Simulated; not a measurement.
# TiS2Li, a composed functional: a self-consistent calculation at fixed positions

Program: an electronic-structure code (development build), plane waves with its own PAW datasets. The cell is a crystal's, with a point defect. It was generated, and needn't be a real material.

## Input

Lengths are in Å, energies in eV and positions fractional. Keys for the starting density, mixing and convergence are left out.

```yaml
crystal:
  lattice:
    - [3.458076, -0.037797, -0.068924]
    - [-1.761771, 3.039865, -0.001102]
    - [-0.115259, -0.068672, 5.959861]
  atoms:
    - { symbol: Ti, position: [0.923784, 0.96344, 0.952398], spin: 1.0 }
    - { symbol: S, position: [0.275128, 0.584718, 0.25866] }
    - { symbol: Li, position: [0.657821, 0.390552, 0.719148] }
    - { symbol: S, position: [0.955629, 0.92712, 0.49639] }
kpoints:
  mp_grid: { grid: [6, 6, 3], shift: [0, 0, 0] }
magnetization:
  spin_polarized: true
scf:
  occupations: { method: cold, width: 0.0134 }
hamiltonian:
  pseudopotentials: { kind: paw }
  xc: { preset: r2scan0, exx: 0.212 }
basis:
  ecutwfc: 500
```

## Result

- Free energy: -4518.0559 eV per cell, -1129.5140 eV per atom (its zero depends on the PAW datasets)
- Energy extrapolated to zero smearing: -4518.0559 eV per cell
- Valence electrons: 27
- k-points at the start of the run: 56
- Spin: collinear
- Total spin moment of the cell: about 1.0 μB

Electrons near each atom are the smooth valence density's integral over a sphere (radii in Å: Ti 1.40, S 1.32, Li 1.40). The spheres may overlap, only waves up to 11 Å⁻¹ are summed, and the values aren't ionic charges. The spin moments are the program's own, from other spheres that don't overlap.

| Atom | Electrons | Spin moment, μB |
|---|---|---|
| Ti 1 | 10.68 | 1.12 |
| S 2 | 5.31 | -0.43 |
| Li 3 | 3.52 | 0.07 |
| S 4 | 5.41 | -0.29 |

Long-wave Fourier components of the smooth valence density, as its integral over the cell times exp(-iG·r), in electrons:

| h k l | d, Å | Re | Im |
|---|---|---|---|
| 0 0 1 | 5.955 | 4.17 | 0.59 |
| 1 -1 0 | 3.029 | 8.49 | 1.87 |
| 0 1 0 | 3.020 | 5.71 | 2.95 |
| 0 0 2 | 2.978 | 4.24 | 3.45 |
| 1 0 0 | 2.971 | 7.43 | 3.06 |
| 1 -1 -1 | 2.725 | 0.89 | -0.26 |
| 0 1 -1 | 2.720 | 2.91 | -1.75 |
| 1 0 -1 | 2.708 | 8.20 | 0.95 |
| 1 -1 1 | 2.675 | 7.23 | 4.70 |
| 0 1 1 | 2.668 | 6.15 | 2.99 |
| 1 0 1 | 2.611 | -0.47 | 3.14 |
| 1 0 -2 | 2.153 | 6.72 | -0.85 |
| 1 -1 -2 | 2.148 | 7.21 | -1.62 |
| 0 1 -2 | 2.146 | 8.30 | -1.48 |

This state isn't known to be the ground state. A hybrid can settle in a wrong state on a partly filled d or f shell, so these values are doubtful.
